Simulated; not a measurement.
# Y2Ga8Ti4, PBE: a self-consistent calculation at fixed positions

Program: an electronic-structure code (development build), plane waves with its own PAW datasets. The cell is a slab in vacuum. It was generated, and needn't be a real material.

## Input

Lengths are in Å, energies in eV and positions fractional. Keys for the starting density, mixing and convergence are left out.

```yaml
crystal:
  lattice:
    - [5.597078, 0.0, 0.0]
    - [-2.808194, -4.854624, 0.0]
    - [0.0, 0.0, 24.63526967]
  atoms:
    - { symbol: "Y", position: [0.616606, 0.632681, 0.45994264], spin: 0.0 }
    - { symbol: "Y", position: [0.108158, 0.129312, 0.65496623], spin: 0.0 }
    - { symbol: Ga, position: [0.110705, 0.087448, 0.38814324], spin: 0.0 }
    - { symbol: Ga, position: [0.608046, 0.553523, 0.57722795], spin: 0.0 }
    - { symbol: Ga, position: [0.297857, 0.876108, 0.46224119], spin: 0.0 }
    - { symbol: Ga, position: [0.799265, 0.430812, 0.65429019], spin: 0.0 }
    - { symbol: Ga, position: [0.598429, 0.609604, 0.34503377], spin: 0.0 }
    - { symbol: Ga, position: [0.091752, 0.08586, 0.53761332], spin: 0.0 }
    - { symbol: Ga, position: [0.885108, 0.287508, 0.45155457], spin: 0.0 }
    - { symbol: Ga, position: [0.402168, 0.789611, 0.64278938], spin: 0.0 }
    - { symbol: Ti, position: [0.061525, 0.608356, 0.3552817], spin: 1.0 }
    - { symbol: Ti, position: [0.600801, 0.076516, 0.5530168], spin: 1.0 }
    - { symbol: Ti, position: [0.631245, 0.145718, 0.36048355], spin: 1.0 }
    - { symbol: Ti, position: [0.166933, 0.618379, 0.55969052], spin: 1.0 }
kpoints:
  mp_grid: { grid: [4, 4, 1], shift: [0.5, 0.0, 0.0] }
magnetization:
  spin_polarized: true
scf:
  occupations: { method: fermi_dirac, width: 0.0189 }
hamiltonian:
  pseudopotentials: { kind: paw }
  xc: pbe
efield:
  axis: 3
  dipole_correction: true
basis:
  ecutwfc: 420
```

## Result

- Free energy: -47961.1230 eV per cell, -3425.7945 eV per atom (its zero depends on the PAW datasets)
- Energy extrapolated to zero smearing: -47961.1172 eV per cell
- Valence electrons: 174
- k-points at the start of the run: 8
- Spin: collinear
- Total spin moment of the cell: about 2.1 μB

Electrons near each atom are the smooth valence density's integral over a sphere (radii in Å: Y 1.40, Ga 1.40, Ti 1.40). The spheres may overlap, only waves up to 11 Å⁻¹ are summed, and the values aren't ionic charges. The spin moments are the program's own, from other spheres that don't overlap.

| Atom | Electrons | Spin moment, μB |
|---|---|---|
| Y 1 | 8.91 | 0.01 |
| Y 2 | 8.78 | 0.01 |
| Ga 3 | 12.09 | 0.00 |
| Ga 4 | 12.21 | -0.01 |
| Ga 5 | 12.14 | -0.01 |
| Ga 6 | 11.96 | 0.00 |
| Ga 7 | 12.01 | 0.01 |
| Ga 8 | 12.07 | 0.00 |
| Ga 9 | 12.11 | -0.01 |
| Ga 10 | 12.13 | 0.00 |
| Ti 11 | 10.79 | 0.41 |
| Ti 12 | 10.95 | 0.41 |
| Ti 13 | 10.80 | 0.30 |
| Ti 14 | 10.99 | 0.34 |

Long-wave Fourier components of the smooth valence density, as its integral over the cell times exp(-iG·r), in electrons:

| h k l | d, Å | Re | Im |
|---|---|---|---|
| 0 0 1 | 24.635 | -135 | -0.16 |
| 0 0 2 | 12.318 | 48.1 | -0.21 |
| 0 0 3 | 8.212 | 25.0 | 2.37 |
| 0 0 4 | 6.159 | -43.0 | -6.89 |
| 0 0 5 | 4.927 | 14.4 | 11.7 |
| 0 1 0 | 4.855 | -2.34 | 3.08 |
| 1 -1 0 | 4.853 | -13.3 | -2.23 |
| 1 0 0 | 4.845 | -1.05 | 2.49 |
| 0 1 1 | 4.763 | -2.32 | -3.46 |
| 0 1 -1 | 4.763 | -1.85 | -0.12 |
| 1 -1 1 | 4.762 | 8.65 | -3.86 |
| 1 -1 -1 | 4.762 | 12.4 | 4.70 |
| 1 0 1 | 4.754 | 4.02 | -1.76 |
| 1 0 -1 | 4.754 | -3.91 | 2.86 |

This state isn't known to be the ground state.
